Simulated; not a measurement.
# Se2K2RbNaO8, a composed functional: a self-consistent calculation at fixed positions

Program: an electronic-structure code (development build), plane waves with its own PAW datasets. The cell is a crystal's, with a point defect. It was generated, and needn't be a real material.

## Input

Lengths are in Å, energies in eV and positions fractional. Keys for the starting density, mixing and convergence are left out.

```yaml
crystal:
  lattice:
    - [5.949752, -0.137534, -0.091485]
    - [-3.093984, 5.163053, 0.031429]
    - [-0.116982, -0.021134, 7.52617]
  atoms:
    - { symbol: Se, position: [0.336068, 0.670674, 0.274842] }
    - { symbol: Se, position: [0.66819, 0.338499, 0.732538] }
    - { symbol: K, position: [0.333598, 0.668178, 0.825025] }
    - { symbol: K, position: [0.660545, 0.331107, 0.174818] }
    - { symbol: Rb, position: [0.997667, 0.993768, 0.49905] }
    - { symbol: Na, position: [0.003374, 0.00156, 0.00235] }
    - { symbol: O, position: [0.327072, 0.663131, 0.48366] }
    - { symbol: O, position: [0.668434, 0.33303, 0.512294] }
    - { symbol: O, position: [0.176953, 0.374225, 0.190324] }
    - { symbol: O, position: [0.631232, 0.816103, 0.193647] }
    - { symbol: O, position: [0.183054, 0.804872, 0.193838] }
    - { symbol: O, position: [0.370656, 0.177484, 0.803916] }
    - { symbol: O, position: [0.814985, 0.628628, 0.802464] }
    - { symbol: O, position: [0.807095, 0.176834, 0.808551] }
kpoints:
  mp_grid: { grid: [4, 4, 3], shift: [0.5, 0.5, 0.5] }
magnetization:
  spin_polarized: false
scf:
  occupations: { method: methfessel_paxton, width: 0.0463 }
  lower_state_search: "off"
hamiltonian:
  pseudopotentials: { kind: paw }
  xc: { exchange: r2scan, correlation: pbe }
total_charge: 2
basis:
  ecutwfc: 500
```

## Result

- Free energy: -23361.3867 eV per cell, -1668.6705 eV per atom (its zero depends on the PAW datasets)
- Energy extrapolated to zero smearing: -23361.3859 eV per cell
- Valence electrons: 114
- k-points at the start of the run: 24
- Spin: not polarised

Electrons near each atom are the smooth valence density's integral over a sphere (radii in Å: Se 1.40, K 1.40, Rb 1.40, Na 1.40, O 0.95). The spheres may overlap, only waves up to 11 Å⁻¹ are summed, and the values aren't ionic charges.

| Atom | Electrons |
|---|---|
| Se 1 | 18.82 |
| Se 2 | 18.61 |
| K 3 | 7.80 |
| K 4 | 7.81 |
| Rb 5 | 7.45 |
| Na 6 | 8.25 |
| O 7 | 5.82 |
| O 8 | 5.68 |
| O 9 | 5.75 |
| O 10 | 5.77 |
| O 11 | 5.79 |
| O 12 | 5.80 |
| O 13 | 5.87 |
| O 14 | 5.70 |

Long-wave Fourier components of the smooth valence density, as its integral over the cell times exp(-iG·r), in electrons:

| h k l | d, Å | Re | Im |
|---|---|---|---|
| 0 0 1 | 7.523 | 4.47 | -0.12 |
| 1 -1 0 | 5.240 | -11.0 | -0.35 |
| 0 1 0 | 5.090 | -10.1 | 0.94 |
| 1 0 0 | 5.031 | -10.1 | 0.17 |
| 1 -1 -1 | 4.349 | -18.1 | -0.43 |
| 1 -1 1 | 4.252 | 29.3 | 0.34 |
| 1 0 -1 | 4.241 | 28.7 | 0.49 |
| 0 1 -1 | 4.229 | -16.8 | -0.77 |
| 0 1 1 | 4.203 | 28.9 | -0.86 |
| 1 0 1 | 4.126 | -17.1 | 0.02 |
| 0 0 2 | 3.762 | -30.3 | 0.81 |
| 1 -1 -2 | 3.091 | 26.2 | 1.49 |
| 1 0 -2 | 3.057 | 12.7 | 0.25 |
| 0 1 -2 | 3.035 | 25.7 | -0.51 |

This state isn't known to be the ground state.
